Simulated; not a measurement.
# Tl2HfGeGa4, r2SCAN: a self-consistent calculation at fixed positions

Program: an electronic-structure code (development build), plane waves with its own PAW datasets. The cell is a known structure type with other elements put in, at an estimated volume. It was generated, and needn't be a real material.

## Input

Lengths are in Å, energies in eV and positions fractional. Keys for the starting density, mixing and convergence are left out.

```yaml
crystal:
  lattice:
    - [-3.860432, 3.860432, 3.200403]
    - [3.860432, -3.860432, 3.200403]
    - [3.860432, 3.860432, -3.200403]
  atoms:
    - { symbol: Tl, position: [0.5, 0.0, 0.5] }
    - { symbol: Tl, position: [0.0, 0.5, 0.5] }
    - { symbol: Hf, position: [0.5, 0.5, 0.0] }
    - { symbol: Ge, position: [0.0, 0.0, 0.0] }
    - { symbol: Ga, position: [0.40448, 0.40448, 0.34576] }
    - { symbol: Ga, position: [0.59552, 0.94128, 0.0] }
    - { symbol: Ga, position: [0.05872, 0.05872, 0.65424] }
    - { symbol: Ga, position: [0.94128, 0.59552, 0.0] }
kpoints:
  mp_grid: { grid: [4, 4, 4], shift: [0.0, 0.0, 0.0] }
magnetization:
  spin_polarized: false
scf:
  occupations: { method: fermi_dirac }
  lower_state_search: "off"
hamiltonian:
  pseudopotentials: { kind: paw }
  xc: r2scan
basis:
  ecutwfc: 500
```

## Result

- Free energy: -58110.3149 eV per cell, -7263.7894 eV per atom (its zero depends on the PAW datasets)
- Energy extrapolated to zero smearing: -58110.2458 eV per cell
- Valence electrons: 118
- k-points at the start of the run: 13
- Spin: not polarised

Electrons near each atom are the smooth valence density's integral over a sphere (radii in Å: Tl 1.40, Hf 1.40, Ge 1.40, Ga 1.40). The spheres may overlap, only waves up to 11 Å⁻¹ are summed, and the values aren't ionic charges.

| Atom | Electrons |
|---|---|
| Tl 1 | 11.26 |
| Tl 2 | 11.26 |
| Hf 3 | 24.07 |
| Ge 4 | 13.19 |
| Ga 5 | 11.97 |
| Ga 6 | 11.97 |
| Ga 7 | 11.97 |
| Ga 8 | 11.97 |

Long-wave Fourier components of the smooth valence density, as its integral over the cell times exp(-iG·r), in electrons:

| h k l | d, Å | Re | Im |
|---|---|---|---|
| 0 0 1 | 5.460 | 23.8 | 0.00 |
| 1 -1 0 | 5.460 | 23.8 | 0.00 |
| 0 1 0 | 4.928 | -7.57 | 0.00 |
| 0 1 -1 | 4.928 | -7.57 | 0.00 |
| 1 0 0 | 4.928 | -7.57 | 0.00 |
| 1 0 -1 | 4.928 | -7.57 | 0.00 |
| 1 -1 1 | 3.860 | 25.1 | 0.00 |
| 1 -1 -1 | 3.860 | 25.1 | 0.00 |
| 1 1 -1 | 3.200 | 6.49 | 0.00 |
| 0 1 1 | 3.039 | -8.79 | 26.5 |
| 0 1 -2 | 3.039 | -8.79 | 26.5 |
| 1 0 1 | 3.039 | -8.79 | 26.5 |
| 1 0 -2 | 3.039 | -8.79 | 26.5 |
| 1 -2 0 | 3.039 | -8.79 | 26.5 |

This state isn't known to be the ground state.
